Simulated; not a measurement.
# DyPt3, a composed functional: a self-consistent calculation at fixed positions

Program: an electronic-structure code (development build), plane waves with its own PAW datasets. The cell is a known structure type with other elements put in, at an estimated volume. It was generated, and needn't be a real material.

## Input

Lengths are in Å, energies in eV and positions fractional. Keys for the starting density, mixing and convergence are left out.

```yaml
crystal:
  lattice:
    - [4.0885, 0.0, 0.0]
    - [0.0, 4.0885, 0.0]
    - [0.0, 0.0, 4.0885]
  atoms:
    - { symbol: Dy, position: [0.0, 0.0, 0.0] }
    - { symbol: Pt, position: [0.0, 0.5, 0.5] }
    - { symbol: Pt, position: [0.5, 0.0, 0.5] }
    - { symbol: Pt, position: [0.5, 0.5, 0.0] }
kpoints:
  mp_grid: { grid: [5, 5, 5], shift: [0.0, 0.0, 0.0] }
magnetization:
  spin_polarized: false
scf:
  occupations: { method: fermi_dirac }
  lower_state_search: "off"
hamiltonian:
  pseudopotentials: { kind: paw }
  xc: { exchange: { pbe: 0.15, b88: 0.85 }, correlation: lda }
basis:
  ecutwfc: 420
```

## Result

- Free energy: -48653.3474 eV per cell, -12163.3369 eV per atom (its zero depends on the PAW datasets)
- Energy extrapolated to zero smearing: -48653.0197 eV per cell
- Valence electrons: 74
- k-points at the start of the run: 10
- Spin: not polarised

Electrons near each atom are the smooth valence density's integral over a sphere (radii in Å: Dy 1.40, Pt 1.40). The spheres may overlap, only waves up to 11 Å⁻¹ are summed, and the values aren't ionic charges.

| Atom | Electrons |
|---|---|
| Dy 1 | 18.18 |
| Pt 2 | 17.06 |
| Pt 3 | 17.06 |
| Pt 4 | 17.06 |

Long-wave Fourier components of the smooth valence density, as its integral over the cell times exp(-iG·r), in electrons:

| h k l | d, Å | Re | Im |
|---|---|---|---|
| 0 0 1 | 4.088 | 1.62 | 0.00 |
| 0 1 0 | 4.088 | 1.62 | 0.00 |
| 1 0 0 | 4.088 | 1.62 | 0.00 |
| 0 1 1 | 2.891 | 1.80 | 0.00 |
| 0 1 -1 | 2.891 | 1.80 | 0.00 |
| 1 0 1 | 2.891 | 1.80 | 0.00 |
| 1 0 -1 | 2.891 | 1.80 | 0.00 |
| 1 1 0 | 2.891 | 1.80 | 0.00 |
| 1 -1 0 | 2.891 | 1.80 | 0.00 |
| 1 1 1 | 2.361 | 35.2 | 0.00 |
| 1 1 -1 | 2.361 | 35.2 | 0.00 |
| 1 -1 1 | 2.361 | 35.2 | 0.00 |
| 1 -1 -1 | 2.361 | 35.2 | 0.00 |
| 0 0 2 | 2.044 | 28.8 | 0.00 |

A later search on this cell and these settings reached a state 7.7 meV per atom lower, so the state above isn't the ground state.
